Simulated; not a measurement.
# IrO6Ba2Lu, r2SCAN: a self-consistent calculation at fixed positions

Program: an electronic-structure code (development build), plane waves with its own PAW datasets. The cell is a known structure type with other elements put in, then strained and with its atoms displaced. It was generated, and needn't be a real material.

## Input

Lengths are in Å, energies in eV and positions fractional. Keys for the starting density, mixing and convergence are left out.

```yaml
crystal:
  lattice:
    - [5.98706, 0.036239, -0.054757]
    - [2.98152, 5.136413, 0.058883]
    - [2.915417, 1.788466, 4.968107]
  atoms:
    - { symbol: Ir, position: [0.507167, 0.507507, 0.480621] }
    - { symbol: O, position: [0.712833, 0.731652, 0.258862] }
    - { symbol: O, position: [0.252449, 0.713372, 0.713139] }
    - { symbol: O, position: [0.743541, 0.263589, 0.701352] }
    - { symbol: O, position: [0.275313, 0.301581, 0.718803] }
    - { symbol: O, position: [0.251725, 0.732465, 0.278829] }
    - { symbol: O, position: [0.731456, 0.29182, 0.28512] }
    - { symbol: Ba, position: [0.255133, 0.243926, 0.260864] }
    - { symbol: Ba, position: [0.716009, 0.774054, 0.742366] }
    - { symbol: Lu, position: [0.006848, 0.002626, 0.999975] }
kpoints:
  mp_grid: { grid: [4, 4, 4], shift: [0.5, 0.5, 0.0] }
magnetization:
  spin_polarized: false
scf:
  occupations: { method: fermi_dirac }
  lower_state_search: "off"
hamiltonian:
  pseudopotentials: { kind: paw }
  xc: r2scan
basis:
  ecutwfc: 500
```

## Result

- Free energy: -42040.2321 eV per cell, -4204.0232 eV per atom (its zero depends on the PAW datasets)
- Energy extrapolated to zero smearing: -42040.1167 eV per cell
- Valence electrons: 98
- k-points at the start of the run: 32
- Spin: not polarised

Electrons near each atom are the smooth valence density's integral over a sphere (radii in Å: Ir 1.40, O 0.95, Ba 1.40, Lu 1.40). The spheres may overlap, only waves up to 11 Å⁻¹ are summed, and the values aren't ionic charges.

| Atom | Electrons |
|---|---|
| Ir 1 | 17.67 |
| O 2 | 5.78 |
| O 3 | 5.73 |
| O 4 | 5.74 |
| O 5 | 5.75 |
| O 6 | 5.77 |
| O 7 | 5.84 |
| Ba 8 | 7.35 |
| Ba 9 | 7.35 |
| Lu 10 | 22.80 |

Long-wave Fourier components of the smooth valence density, as the integral over the cell of the density times exp(-iG·r), in electrons:

| h k l | d, Å | Re | Im |
|---|---|---|---|
| 0 0 1 | 4.964 | 0.50 | -1.82 |
| 1 0 0 | 4.928 | 2.98 | -0.62 |
| 1 1 1 | 4.881 | -0.66 | -1.92 |
| 0 1 0 | 4.795 | 2.75 | 0.51 |
| 0 1 1 | 4.277 | 33.1 | 1.88 |
| 1 1 0 | 4.262 | 32.7 | -1.43 |
| 1 0 1 | 4.170 | 32.2 | 0.15 |
| 1 0 -1 | 3.071 | 25.6 | -2.23 |
| 1 1 2 | 3.014 | 26.8 | -0.42 |
| 2 1 1 | 2.993 | 24.9 | -1.65 |
| 1 2 1 | 2.969 | 27.1 | -0.14 |
| 0 1 -1 | 2.969 | 25.2 | -0.49 |
| 1 -1 0 | 2.958 | 24.4 | 1.18 |
| 0 1 2 | 2.608 | 9.58 | -2.38 |

This state isn't known to be the ground state.
